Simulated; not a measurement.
# S7TaP2K, PBE: a self-consistent calculation at fixed positions

Program: an electronic-structure code (development build), plane waves with its own PAW datasets. The cell is a known structure type with other elements put in, then strained and with its atoms displaced. It was generated, and needn't be a real material.

## Input

Lengths are in Å, energies in eV and positions fractional. Keys for the starting density, mixing and convergence are left out.

```yaml
crystal:
  lattice:
    - [4.301537, 4.881747, -0.008567]
    - [4.3706, -4.943445, 0.006612]
    - [0.964587, 0.003071, -6.502088]
  atoms:
    - { symbol: S, position: [0.685747, 0.629579, 0.28267] }
    - { symbol: S, position: [0.375165, 0.311002, 0.7116] }
    - { symbol: S, position: [0.018933, 0.992674, 0.99394] }
    - { symbol: S, position: [0.865923, 0.530631, 0.827576] }
    - { symbol: S, position: [0.487964, 0.146013, 0.181767] }
    - { symbol: S, position: [0.174368, 0.544827, 0.222814] }
    - { symbol: S, position: [0.447336, 0.821812, 0.764591] }
    - { symbol: Ta, position: [0.514075, 0.491082, 0.99943] }
    - { symbol: P, position: [0.946609, 0.643876, 0.082661] }
    - { symbol: P, position: [0.332901, 0.037402, 0.938785] }
    - { symbol: K, position: [0.88166, 0.111488, 0.490462] }
kpoints:
  mp_grid: { grid: [3, 3, 3], shift: [0.0, 0.0, 0.5] }
magnetization:
  spin_polarized: false
scf:
  occupations: { method: fermi_dirac }
  lower_state_search: "off"
hamiltonian:
  pseudopotentials: { kind: paw }
  xc: pbe
basis:
  ecutwfc: 420
```

## Result

- Free energy: -19301.2672 eV per cell, -1754.6607 eV per atom (its zero depends on the PAW datasets)
- Energy extrapolated to zero smearing: -19301.1995 eV per cell
- Valence electrons: 74
- k-points at the start of the run: 14
- Spin: not polarised

Electrons near each atom are the smooth valence density's integral over a sphere (radii in Å: S 1.32, Ta 1.40, P 1.39, K 1.40). The spheres may overlap, only waves up to 11 Å⁻¹ are summed, and the values aren't ionic charges.

| Atom | Electrons |
|---|---|
| S 1 | 5.52 |
| S 2 | 5.34 |
| S 3 | 5.51 |
| S 4 | 5.56 |
| S 5 | 5.44 |
| S 6 | 5.55 |
| S 7 | 5.41 |
| Ta 8 | 11.18 |
| P 9 | 5.62 |
| P 10 | 5.35 |
| K 11 | 7.78 |

Long-wave Fourier components of the smooth valence density, as its integral over the cell times exp(-iG·r), in electrons:

| h k l | d, Å | Re | Im |
|---|---|---|---|
| 0 1 0 | 6.508 | -8.61 | -1.23 |
| 0 0 1 | 6.502 | 18.9 | -0.76 |
| 1 0 0 | 6.415 | -8.26 | 1.68 |
| 1 -1 0 | 4.912 | 10.2 | -5.92 |
| 0 1 1 | 4.874 | -8.08 | 8.57 |
| 1 0 1 | 4.846 | -5.27 | -8.57 |
| 0 1 -1 | 4.367 | -10.9 | 2.09 |
| 1 0 -1 | 4.331 | -11.1 | -2.02 |
| 1 1 0 | 4.289 | 4.54 | -0.27 |
| 1 -1 1 | 3.925 | 6.22 | -13.4 |
| 1 -1 -1 | 3.914 | 5.64 | -13.9 |
| 1 1 1 | 3.849 | 6.87 | -0.92 |
| 1 1 -1 | 3.360 | -4.75 | -1.07 |
| 0 2 0 | 3.254 | 12.5 | -11.1 |

This state isn't known to be the ground state.
